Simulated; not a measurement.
# Co2Cl4, a composed functional: a self-consistent calculation at fixed positions

Program: an electronic-structure code (development build), plane waves with its own PAW datasets. The cell is a known structure type with other elements put in, at an estimated volume. It was generated, and needn't be a real material.

## Input

Lengths are in Å, energies in eV and positions fractional. Keys for the starting density, mixing and convergence are left out.

```yaml
crystal:
  lattice:
    - [5.520069, 0.0, 0.0]
    - [0.0, 5.520069, 0.0]
    - [0.0, 0.0, 3.642649]
  atoms:
    - { symbol: Co, position: [0.0, 0.0, 0.0] }
    - { symbol: Co, position: [0.5, 0.5, 0.5] }
    - { symbol: Cl, position: [0.303, 0.303, 0.0] }
    - { symbol: Cl, position: [0.197, 0.803, 0.5] }
    - { symbol: Cl, position: [0.697, 0.697, 0.0] }
    - { symbol: Cl, position: [0.803, 0.197, 0.5] }
kpoints:
  mp_grid: { grid: [2, 2, 4], shift: [0, 0, 0] }
magnetization:
  spin_polarized: false
scf:
  occupations: { method: fermi_dirac }
hamiltonian:
  pseudopotentials: { kind: paw }
  xc: { preset: r2scan0, exx: 0.318 }
basis:
  ecutwfc: 500
```

## Result

The hybrid ran on the mesh above. Its free energy and density were then corrected to a 3×3×5 mesh, by adding the change that an r2SCAN run showed between the two meshes.

- Free energy: -14592.3188 eV per cell, -2432.0531 eV per atom (its zero depends on the PAW datasets)
- Valence electrons: 62
- k-points at the start of the run: 9
- Spin: not polarised

Electrons near each atom are the smooth valence density's integral over a sphere (radii in Å: Co 1.39, Cl 1.28). The spheres may overlap, only waves up to 11 Å⁻¹ are summed, and the values aren't ionic charges.

| Atom | Electrons |
|---|---|
| Co 1 | 16.43 |
| Co 2 | 16.43 |
| Cl 3 | 6.30 |
| Cl 4 | 6.30 |
| Cl 5 | 6.30 |
| Cl 6 | 6.30 |

Long-wave Fourier components of the smooth valence density, as its integral over the cell times exp(-iG·r), in electrons:

| h k l | d, Å | Re | Im |
|---|---|---|---|
| 1 1 0 | 3.903 | 29.6 | 0.00 |
| 1 -1 0 | 3.903 | 29.6 | 0.00 |
| 0 1 1 | 3.040 | 20.5 | 0.00 |
| 0 1 -1 | 3.040 | 20.5 | 0.00 |
| 1 0 1 | 3.040 | 20.5 | 0.00 |
| 1 0 -1 | 3.040 | 20.5 | 0.00 |
| 0 2 0 | 2.760 | 14.4 | 0.00 |
| 2 0 0 | 2.760 | 14.4 | 0.00 |
| 1 1 1 | 2.663 | -10.4 | 0.00 |
| 1 1 -1 | 2.663 | -10.4 | 0.00 |
| 1 -1 1 | 2.663 | 10.4 | 0.00 |
| 1 -1 -1 | 2.663 | 10.4 | 0.00 |
| 1 2 0 | 2.469 | 5.73 | 0.00 |
| 1 -2 0 | 2.469 | -5.73 | 0.00 |

This state isn't known to be the ground state.
